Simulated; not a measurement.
# Au2Sr2Sb2, LDA: a self-consistent calculation at fixed positions

Program: an electronic-structure code (development build), plane waves with its own PAW datasets. The cell is a slab in vacuum. It was generated, and needn't be a real material.

## Input

Lengths are in Å, energies in eV and positions fractional. Keys for the starting density, mixing and convergence are left out.

```yaml
crystal:
  lattice:
    - [4.654153, 0.0, 0.0]
    - [2.36338, -4.00848, 0.0]
    - [0.0, 0.0, 23.30391682]
  atoms:
    - { symbol: Au, position: [0.975099, 0.014359, 0.46389288] }
    - { symbol: Au, position: [0.976128, 0.086633, 0.63525445] }
    - { symbol: Sr, position: [0.327262, 0.369759, 0.55322518] }
    - { symbol: Sr, position: [0.671976, 0.687382, 0.36474555] }
    - { symbol: Sb, position: [0.353357, 0.316525, 0.36563288] }
    - { symbol: Sb, position: [0.669086, 0.70041, 0.5557422] }
kpoints:
  mp_grid: { grid: [5, 5, 1], shift: [0.5, 0.5, 0.0] }
magnetization:
  spin_polarized: false
scf:
  occupations: { method: fermi_dirac }
  lower_state_search: "off"
hamiltonian:
  pseudopotentials: { kind: paw }
  xc: lda
efield:
  axis: 3
  dipole_correction: true
basis:
  ecutwfc: 420
```

## Result

- Free energy: -45286.0286 eV per cell, -7547.6714 eV per atom (its zero depends on the PAW datasets)
- Energy extrapolated to zero smearing: -45285.9683 eV per cell
- Valence electrons: 88
- k-points at the start of the run: 13
- Spin: not polarised

Electrons near each atom are the smooth valence density's integral over a sphere (radii in Å: Au 1.40, Sr 1.40, Sb 1.40). The spheres may overlap, only waves up to 11 Å⁻¹ are summed, and the values aren't ionic charges.

| Atom | Electrons |
|---|---|
| Au 1 | 17.66 |
| Au 2 | 17.68 |
| Sr 3 | 8.39 |
| Sr 4 | 8.38 |
| Sb 5 | 13.39 |
| Sb 6 | 13.29 |

Long-wave Fourier components of the smooth valence density, as its integral over the cell times exp(-iG·r), in electrons:

| h k l | d, Å | Re | Im |
|---|---|---|---|
| 0 0 1 | 23.304 | -70.4 | -0.24 |
| 0 0 2 | 11.652 | 29.6 | -1.62 |
| 0 0 3 | 7.768 | 7.88 | 5.17 |
| 0 0 4 | 5.826 | -21.9 | -7.85 |
| 0 0 5 | 4.661 | 12.0 | 7.43 |
| 1 1 0 | 4.041 | 9.09 | -1.82 |
| 1 0 0 | 4.009 | 10.8 | 5.08 |
| 0 1 0 | 4.008 | 12.3 | -7.30 |
| 1 1 1 | 3.981 | 1.02 | 11.7 |
| 1 1 -1 | 3.981 | -16.6 | -8.84 |
| 1 0 1 | 3.951 | -14.3 | 6.58 |
| 1 0 -1 | 3.951 | -4.12 | -16.8 |
| 0 1 1 | 3.950 | -10.6 | 12.1 |
| 0 1 -1 | 3.950 | -10.3 | -4.86 |

This state isn't known to be the ground state.
